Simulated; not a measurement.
# Nb, PBE: a self-consistent calculation at fixed positions

Program: an electronic-structure code (development build), plane waves with its own PAW datasets. The system is an isolated atom, molecule or cluster in a periodic box.

## Input

Lengths are in Å, energies in eV and positions fractional. Keys for the starting density, mixing and convergence are left out.

```yaml
crystal:
  lattice:
    - [8.289797, 0.0, 0.0]
    - [0.0, 8.175732, 0.0]
    - [0.0, 0.0, 8.658056]
  atoms:
    - { symbol: Nb, position: [0.5, 0.5, 0.5], spin: 5.0 }
kpoints:
  mp_grid: { grid: [1, 1, 1], shift: [0.0, 0.0, 0.0] }
magnetization:
  spin_polarized: true
scf:
  occupations: { method: fermi_dirac }
hamiltonian:
  pseudopotentials: { kind: paw }
  xc: pbe
basis:
  ecutwfc: 420
```

## Result

- Free energy: -4545.5118 eV per cell, -4545.5118 eV per atom (its zero depends on the PAW datasets)
- Energy extrapolated to zero smearing: -4545.3875 eV per cell
- Valence electrons: 13
- k-points at the start of the run: 1
- Spin: collinear
- Total spin moment of the cell: about 5.0 μB

Electrons near each atom are the smooth valence density's integral over a sphere (radii in Å: Nb 1.40). The spheres may overlap, only waves up to 11 Å⁻¹ are summed, and the values aren't ionic charges. The spin moments are the program's own, from other spheres that don't overlap.

| Atom | Electrons | Spin moment, μB |
|---|---|---|
| Nb 1 | 11.09 | 4.95 |

Long-wave Fourier components of the smooth valence density, as its integral over the cell times exp(-iG·r), in electrons:

| h k l | d, Å | Re | Im |
|---|---|---|---|
| 0 0 1 | 8.658 | -11.8 | 0.00 |
| 1 0 0 | 8.290 | -11.7 | 0.00 |
| 0 1 0 | 8.176 | -11.7 | 0.00 |
| 1 0 1 | 5.988 | 10.7 | 0.00 |
| 1 0 -1 | 5.988 | 10.7 | 0.00 |
| 0 1 1 | 5.944 | 10.7 | 0.00 |
| 0 1 -1 | 5.944 | 10.7 | 0.00 |
| 1 1 0 | 5.821 | 10.6 | 0.00 |
| 1 -1 0 | 5.821 | 10.6 | 0.00 |
| 1 1 1 | 4.831 | -9.80 | 0.00 |
| 1 1 -1 | 4.831 | -9.80 | 0.00 |
| 1 -1 1 | 4.831 | -9.80 | 0.00 |
| 1 -1 -1 | 4.831 | -9.80 | 0.00 |
| 0 0 2 | 4.329 | 9.25 | 0.00 |

This state isn't known to be the ground state.
